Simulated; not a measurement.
# Ag6Sn2, PBE0: a self-consistent calculation at fixed positions

Program: an electronic-structure code (development build), plane waves with its own PAW datasets. The cell is strained, with displaced atoms. It was generated, and needn't be a real material.

## Input

Lengths are in Å, energies in eV and positions fractional. Keys for the starting density, mixing and convergence are left out.

```yaml
crystal:
  lattice:
    - [6.069265, -0.200384, -0.009433]
    - [-0.160502, 4.676906, -0.066861]
    - [-0.008194, -0.072514, 5.220611]
  atoms:
    - { symbol: Ag, position: [0.015715, 0.288656, 0.710696] }
    - { symbol: Ag, position: [0.499034, 0.288741, 0.659305] }
    - { symbol: Ag, position: [0.51569, 0.799074, 0.276551] }
    - { symbol: Ag, position: [0.018281, 0.753294, 0.307465] }
    - { symbol: Ag, position: [0.251836, 0.685305, 0.817302] }
    - { symbol: Ag, position: [0.783747, 0.296742, 0.137862] }
    - { symbol: Sn, position: [0.333136, 0.226925, 0.160938] }
    - { symbol: Sn, position: [0.753321, 0.766321, 0.744027] }
kpoints:
  mp_grid: { grid: [2, 3, 2], shift: [0, 0, 0] }
magnetization:
  spin_polarized: false
scf:
  occupations: { method: gaussian, width: 0.0192 }
hamiltonian:
  pseudopotentials: { kind: paw }
  xc: pbe0
basis:
  ecutwfc: 420
```

## Result

The hybrid ran on the mesh above. Its free energy and density were then corrected to a 3×4×4 mesh, by adding the change that a PBE run showed between the two meshes.

- Free energy: -57612.3202 eV per cell, -7201.5400 eV per atom (its zero depends on the PAW datasets)
- Valence electrons: 142
- k-points at the start of the run: 8
- Spin: not polarised

Electrons near each atom are the smooth valence density's integral over a sphere (radii in Å: Ag 1.40, Sn 1.40). The spheres may overlap, only waves up to 11 Å⁻¹ are summed, and the values aren't ionic charges.

| Atom | Electrons |
|---|---|
| Ag 1 | 18.30 |
| Ag 2 | 18.23 |
| Ag 3 | 18.26 |
| Ag 4 | 18.10 |
| Ag 5 | 18.30 |
| Ag 6 | 18.16 |
| Sn 7 | 12.38 |
| Sn 8 | 12.29 |

Long-wave Fourier components of the smooth valence density, as its integral over the cell times exp(-iG·r), in electrons:

| h k l | d, Å | Re | Im |
|---|---|---|---|
| 1 0 0 | 6.059 | -2.40 | -0.85 |
| 0 0 1 | 5.219 | 1.57 | 2.37 |
| 0 1 0 | 4.668 | -10.7 | -0.37 |
| 1 0 -1 | 3.963 | -7.77 | -5.34 |
| 1 0 1 | 3.945 | 9.67 | 3.60 |
| 1 -1 0 | 3.824 | -13.5 | -0.42 |
| 1 1 0 | 3.583 | 2.41 | 4.65 |
| 0 1 -1 | 3.529 | -14.5 | 7.65 |
| 0 1 1 | 3.431 | 9.58 | -17.6 |
| 1 -1 1 | 3.115 | -22.6 | 11.4 |
| 1 -1 -1 | 3.055 | 1.68 | -1.70 |
| 2 0 0 | 3.029 | 13.5 | 5.23 |
| 1 1 -1 | 2.988 | 14.0 | -8.92 |
| 1 1 1 | 2.921 | 1.80 | -4.25 |

This state isn't known to be the ground state.
